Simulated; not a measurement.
# HSnTlCa, PBE0: a self-consistent calculation at fixed positions

Program: an electronic-structure code (development build), plane waves with its own PAW datasets. The cell is a known structure type with other elements put in, at an estimated volume, with no exact symmetry. It was generated, and needn't be a real material.

## Input

Lengths are in Å, energies in eV and positions fractional. Keys for the starting density, mixing and convergence are left out.

```yaml
crystal:
  lattice:
    - [2.26380923, 3.86865268, -0.05342095]
    - [-2.24644362, 3.85862649, -0.02240492]
    - [-0.03513766, -0.04959499, 5.09931218]
  atoms:
    - { symbol: H, position: [0.669584, 0.667768, 0.964294] }
    - { symbol: Sn, position: [0.345013, 0.318751, 0.446577] }
    - { symbol: Tl, position: [0.656388, 0.68382, 0.624443] }
    - { symbol: Ca, position: [0.018165, 0.990537, 0.996668] }
kpoints:
  mp_grid: { grid: [3, 3, 2], shift: [0, 0, 0] }
magnetization:
  spin_polarized: false
scf:
  occupations: { method: methfessel_paxton, width: 0.0484 }
hamiltonian:
  pseudopotentials: { kind: paw }
  xc: pbe0
basis:
  ecutwfc: 420
```

## Result

The hybrid ran on the mesh above. Its free energy and density were then corrected to a 5×5×4 mesh, by adding the change that a PBE run showed between the two meshes.

- Free energy: -19306.2373 eV per cell, -4826.5593 eV per atom (its zero depends on the PAW datasets)
- Valence electrons: 38
- k-points at the start of the run: 10
- Spin: not polarised

Electrons near each atom are the smooth valence density's integral over a sphere (radii in Å: H 0.66, Sn 1.40, Tl 1.40, Ca 1.40). The spheres may overlap, only waves up to 11 Å⁻¹ are summed, and the values aren't ionic charges.

| Atom | Electrons |
|---|---|
| H 1 | 0.68 |
| Sn 2 | 12.40 |
| Tl 3 | 11.66 |
| Ca 4 | 8.31 |

Long-wave Fourier components of the smooth valence density, as its integral over the cell times exp(-iG·r), in electrons:

| h k l | d, Å | Re | Im |
|---|---|---|---|
| 0 0 1 | 5.098 | -9.39 | 3.80 |
| 1 0 0 | 3.902 | -4.25 | -1.02 |
| 0 1 0 | 3.888 | -1.50 | 0.05 |
| 1 1 0 | 3.863 | -3.62 | 0.10 |
| 1 0 -1 | 3.132 | 19.3 | 3.45 |
| 1 1 -1 | 3.108 | 5.34 | -2.20 |
| 0 1 1 | 3.094 | 3.39 | 2.68 |
| 0 1 -1 | 3.088 | 17.9 | 4.24 |
| 1 0 1 | 3.067 | 5.88 | 1.11 |
| 1 1 1 | 3.050 | 18.6 | -4.52 |
| 0 0 2 | 2.549 | 10.8 | -0.94 |
| 1 -1 0 | 2.255 | 15.2 | -0.92 |
| 2 1 0 | 2.240 | 15.3 | -0.95 |
| 1 2 0 | 2.232 | 15.1 | -0.04 |

This state isn't known to be the ground state.
